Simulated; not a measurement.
# Pd2Si2Y, PBE: a self-consistent calculation at fixed positions

Program: an electronic-structure code (development build), plane waves with its own PAW datasets. The cell is a known structure type with other elements put in, at an estimated volume. It was generated, and needn't be a real material.

## Input

Lengths are in Å, energies in eV and positions fractional. Keys for the starting density, mixing and convergence are left out.

```yaml
crystal:
  lattice:
    - [0.0, 4.080643, 0.0]
    - [4.080643, 0.0, 0.0]
    - [2.040321, 2.040321, -4.883052]
  atoms:
    - { symbol: Pd, position: [0.75, 0.25, 0.5] }
    - { symbol: Pd, position: [0.25, 0.75, 0.5] }
    - { symbol: Si, position: [0.37, 0.37, 0.26] }
    - { symbol: Si, position: [0.63, 0.63, 0.74] }
    - { symbol: "Y", position: [0.0, 0.0, 0.0] }
kpoints:
  mp_grid: { grid: [5, 5, 4], shift: [0.0, 0.0, 0.0] }
magnetization:
  spin_polarized: false
scf:
  occupations: { method: fermi_dirac }
  lower_state_search: "off"
hamiltonian:
  pseudopotentials: { kind: paw }
  xc: pbe
basis:
  ecutwfc: 420
```

## Result

- Free energy: -19070.2651 eV per cell, -3814.0530 eV per atom (its zero depends on the PAW datasets)
- Energy extrapolated to zero smearing: -19070.2255 eV per cell
- Valence electrons: 55
- k-points at the start of the run: 33
- Spin: not polarised

Electrons near each atom are the smooth valence density's integral over a sphere (radii in Å: Pd 1.40, Si 1.40, Y 1.40). The spheres may overlap, only waves up to 11 Å⁻¹ are summed, and the values aren't ionic charges.

| Atom | Electrons |
|---|---|
| Pd 1 | 17.80 |
| Pd 2 | 17.80 |
| Si 3 | 3.92 |
| Si 4 | 3.92 |
| Y 5 | 8.87 |

Long-wave Fourier components of the smooth valence density, as its integral over the cell times exp(-iG·r), in electrons:

| h k l | d, Å | Re | Im |
|---|---|---|---|
| 0 0 1 | 4.883 | -22.5 | 0.00 |
| 0 1 0 | 3.765 | 4.11 | 0.00 |
| 0 1 1 | 3.765 | 4.11 | 0.00 |
| 1 0 0 | 3.765 | 4.11 | 0.00 |
| 1 0 1 | 3.765 | 4.11 | 0.00 |
| 1 1 1 | 2.885 | -15.7 | 0.00 |
| 1 -1 0 | 2.885 | -15.7 | 0.00 |
| 0 1 2 | 2.545 | 5.13 | 0.00 |
| 0 1 -1 | 2.545 | 5.13 | 0.00 |
| 1 0 2 | 2.545 | 5.13 | 0.00 |
| 1 0 -1 | 2.545 | 5.13 | 0.00 |
| 1 1 0 | 2.484 | 23.5 | 0.00 |
| 1 1 2 | 2.484 | 23.5 | 0.00 |
| 1 -1 1 | 2.484 | 23.5 | 0.00 |

This state isn't known to be the ground state.
